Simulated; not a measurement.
# Si4Dy2Au4, PBE: a self-consistent calculation at fixed positions

Program: an electronic-structure code (development build), plane waves with its own PAW datasets. The cell matches entry 1510391 of the Crystallography Open Database, at 0.973 times its volume per atom.

## Input

Lengths are in Å, energies in eV and positions fractional. Keys for the starting density, mixing and convergence are left out.

```yaml
crystal:
  lattice:
    - [0.0, 4.18025836, 0.0]
    - [2.09012918, -2.09012918, 5.02959014]
    - [-4.18025836, 0.0, 10.05918027]
  atoms:
    - { symbol: Si, position: [0.195, 0.39, 0.195], spin: 0.0 }
    - { symbol: Si, position: [0.695, 0.39, 0.695], spin: 0.0 }
    - { symbol: Si, position: [0.305, 0.61, 0.305], spin: 0.0 }
    - { symbol: Si, position: [0.805, 0.61, 0.805], spin: 0.0 }
    - { symbol: Dy, position: [0.0, 0.0, 0.0], spin: 5.0 }
    - { symbol: Dy, position: [0.5, 0.0, 0.5], spin: -5.0 }
    - { symbol: Au, position: [0.125, 0.25, 0.625], spin: 0.0 }
    - { symbol: Au, position: [0.625, 0.25, 0.125], spin: 0.0 }
    - { symbol: Au, position: [0.375, 0.75, 0.875], spin: 0.0 }
    - { symbol: Au, position: [0.875, 0.75, 0.375], spin: 0.0 }
kpoints:
  mp_grid: { grid: [5, 5, 3], shift: [0.0, 0.0, 0.5] }
magnetization:
  spin_polarized: true
scf:
  occupations: { method: fermi_dirac }
hamiltonian:
  pseudopotentials: { kind: paw }
  xc: pbe
basis:
  ecutwfc: 420
```

## Result

- Free energy: -76356.7325 eV per cell, -7635.6732 eV per atom (its zero depends on the PAW datasets)
- Energy extrapolated to zero smearing: -76356.5607 eV per cell
- Valence electrons: 132
- k-points at the start of the run: 24
- Spin: collinear
- Total spin moment of the cell: about 0.0 μB

Electrons near each atom are the smooth valence density's integral over a sphere (radii in Å: Si 1.40, Dy 1.40, Au 1.40). The spheres may overlap, only waves up to 11 Å⁻¹ are summed, and the values aren't ionic charges. The spin moments are the program's own, from other spheres that don't overlap.

| Atom | Electrons | Spin moment, μB |
|---|---|---|
| Si 1 | 3.79 | 0.00 |
| Si 2 | 3.79 | 0.00 |
| Si 3 | 3.79 | 0.00 |
| Si 4 | 3.79 | 0.00 |
| Dy 5 | 17.82 | 4.63 |
| Dy 6 | 17.82 | -4.63 |
| Au 7 | 18.13 | 0.00 |
| Au 8 | 18.13 | 0.00 |
| Au 9 | 18.13 | 0.00 |
| Au 10 | 18.13 | 0.00 |

Long-wave Fourier components of the smooth valence density, as its integral over the cell times exp(-iG·r), in electrons:

| h k l | d, Å | Re | Im |
|---|---|---|---|
| 0 1 2 | 5.030 | -28.2 | 0.00 |
| 0 1 0 | 3.860 | 23.6 | 0.00 |
| 1 0 1 | 3.860 | 23.6 | 0.00 |
| 1 -1 -1 | 3.860 | 23.6 | 0.00 |
| 0 0 2 | 3.860 | 23.6 | 0.00 |
| 1 0 -1 | 2.956 | -17.2 | 0.00 |
| 1 -1 1 | 2.956 | -17.2 | 0.00 |
| 0 2 2 | 2.616 | 23.7 | 0.00 |
| 1 1 3 | 2.616 | 23.7 | 0.00 |
| 1 -2 -3 | 2.616 | 23.7 | 0.00 |
| 0 1 4 | 2.616 | 23.7 | 0.00 |
| 1 1 1 | 2.548 | 62.2 | 0.00 |
| 1 -2 -1 | 2.548 | 62.2 | 0.00 |
| 1 0 3 | 2.548 | 62.2 | 0.00 |

This state isn't known to be the ground state. An open f shell has many self-consistent states, and a run often ends in a higher one.
